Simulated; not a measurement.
# WSe, r2SCAN: a self-consistent calculation at fixed positions

Program: an electronic-structure code (development build), plane waves with its own PAW datasets. The system is an isolated atom, molecule or cluster in a periodic box.

## Input

Lengths are in Å, energies in eV and positions fractional. Keys for the starting density, mixing and convergence are left out.

```yaml
crystal:
  lattice:
    - [10.835108, 0.0, 0.0]
    - [0.0, 9.845517, 0.0]
    - [0.0, 0.0, 9.372165]
  atoms:
    - { symbol: W, position: [0.665808753, 0.383341725, 0.406342845], spin: 4.0 }
    - { symbol: Se, position: [0.334191247, 0.616658275, 0.593657155], spin: 2.0 }
kpoints:
  mp_grid: { grid: [1, 1, 1], shift: [0.0, 0.0, 0.0] }
magnetization:
  spin_polarized: true
scf:
  occupations: { method: fermi_dirac }
hamiltonian:
  pseudopotentials: { kind: paw }
  xc: r2scan
basis:
  ecutwfc: 500
```

## Result

- Free energy: -15865.1449 eV per cell, -7932.5725 eV per atom (its zero depends on the PAW datasets)
- Energy extrapolated to zero smearing: -15865.0741 eV per cell
- Valence electrons: 30
- k-points at the start of the run: 1
- Spin: collinear
- Total spin moment of the cell: about 7.6 μB

Electrons near each atom are the smooth valence density's integral over a sphere (radii in Å: W 1.40, Se 1.40). The spheres may overlap, only waves up to 11 Å⁻¹ are summed, and the values aren't ionic charges. The spin moments are the program's own, from other spheres that don't overlap.

| Atom | Electrons | Spin moment, μB |
|---|---|---|
| W 1 | 12.02 | 5.35 |
| Se 2 | 14.54 | 1.72 |

Long-wave Fourier components of the smooth valence density, as its integral over the cell times exp(-iG·r), in electrons:

| h k l | d, Å | Re | Im |
|---|---|---|---|
| 1 0 0 | 10.835 | -14.4 | -2.11 |
| 0 1 0 | 9.845 | -21.1 | 1.68 |
| 0 0 1 | 9.372 | -23.5 | 1.40 |
| 1 1 0 | 7.287 | 25.9 | 0.81 |
| 1 -1 0 | 7.287 | -5.49 | 2.51 |
| 1 0 1 | 7.088 | 24.3 | 1.17 |
| 1 0 -1 | 7.088 | -1.61 | 2.60 |
| 0 1 1 | 6.788 | 6.58 | -2.56 |
| 0 1 -1 | 6.788 | 26.6 | -0.39 |
| 1 1 1 | 5.753 | -24.7 | 0.77 |
| 1 1 -1 | 5.753 | -16.0 | -2.21 |
| 1 -1 1 | 5.753 | -9.62 | -2.59 |
| 1 -1 -1 | 5.753 | 18.2 | -1.89 |
| 2 0 0 | 5.418 | -12.3 | 2.38 |

A later search on this cell and these settings reached a state 7.0 meV per atom lower, so the state above isn't the ground state.
